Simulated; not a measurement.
# Mg2Sb2Ba, PBE: a self-consistent calculation at fixed positions

Program: an electronic-structure code (development build), plane waves with its own PAW datasets. The cell matches entry 7221202 of the Crystallography Open Database, at 0.973 times its volume per atom.

## Input

Lengths are in Å, energies in eV and positions fractional. Keys for the starting density, mixing and convergence are left out.

```yaml
crystal:
  lattice:
    - [2.363089, 4.092989, 0.0]
    - [-2.363089, 4.092989, 0.0]
    - [0.0, 0.0, 8.025584]
  atoms:
    - { symbol: Mg, position: [0.3333, 0.3334, 0.6247] }
    - { symbol: Mg, position: [0.6667, 0.6666, 0.3753] }
    - { symbol: Sb, position: [0.3333, 0.3334, 0.268] }
    - { symbol: Sb, position: [0.6667, 0.6666, 0.732] }
    - { symbol: Ba, position: [0.0, 0.0, 0.0] }
kpoints:
  mp_grid: { grid: [5, 5, 3], shift: [0.0, 0.0, 0.0] }
magnetization:
  spin_polarized: false
scf:
  occupations: { method: gaussian, width: 0.1745 }
  lower_state_search: "off"
hamiltonian:
  pseudopotentials: { kind: paw }
  xc: pbe
basis:
  ecutwfc: 420
```

## Result

- Free energy: -22769.9947 eV per cell, -4553.9989 eV per atom (its zero depends on the PAW datasets)
- Energy extrapolated to zero smearing: -22769.9947 eV per cell
- Valence electrons: 60
- k-points at the start of the run: 24
- Spin: not polarised

Electrons near each atom are the smooth valence density's integral over a sphere (radii in Å: Mg 1.40, Sb 1.40, Ba 1.40). The spheres may overlap, only waves up to 11 Å⁻¹ are summed, and the values aren't ionic charges.

| Atom | Electrons |
|---|---|
| Mg 1 | 8.91 |
| Mg 2 | 8.91 |
| Sb 3 | 13.28 |
| Sb 4 | 13.28 |
| Ba 5 | 7.36 |

Long-wave Fourier components of the smooth valence density, as its integral over the cell times exp(-iG·r), in electrons:

| h k l | d, Å | Re | Im |
|---|---|---|---|
| 0 0 1 | 8.026 | -8.00 | 0.00 |
| 0 1 0 | 4.093 | -13.8 | 0.00 |
| 1 0 0 | 4.093 | -13.8 | 0.00 |
| 1 1 0 | 4.093 | -13.8 | 0.00 |
| 0 0 2 | 4.013 | -16.2 | 0.00 |
| 0 1 1 | 3.646 | 2.72 | 0.00 |
| 0 1 -1 | 3.646 | 19.7 | 0.00 |
| 1 0 1 | 3.646 | 2.71 | 0.00 |
| 1 0 -1 | 3.646 | 19.7 | 0.00 |
| 1 1 1 | 3.646 | 19.7 | 0.00 |
| 1 1 -1 | 3.646 | 2.71 | 0.00 |
| 0 1 2 | 2.865 | 2.76 | 0.00 |
| 0 1 -2 | 2.865 | 20.1 | 0.00 |
| 1 0 2 | 2.865 | 2.75 | 0.00 |

This state isn't known to be the ground state.
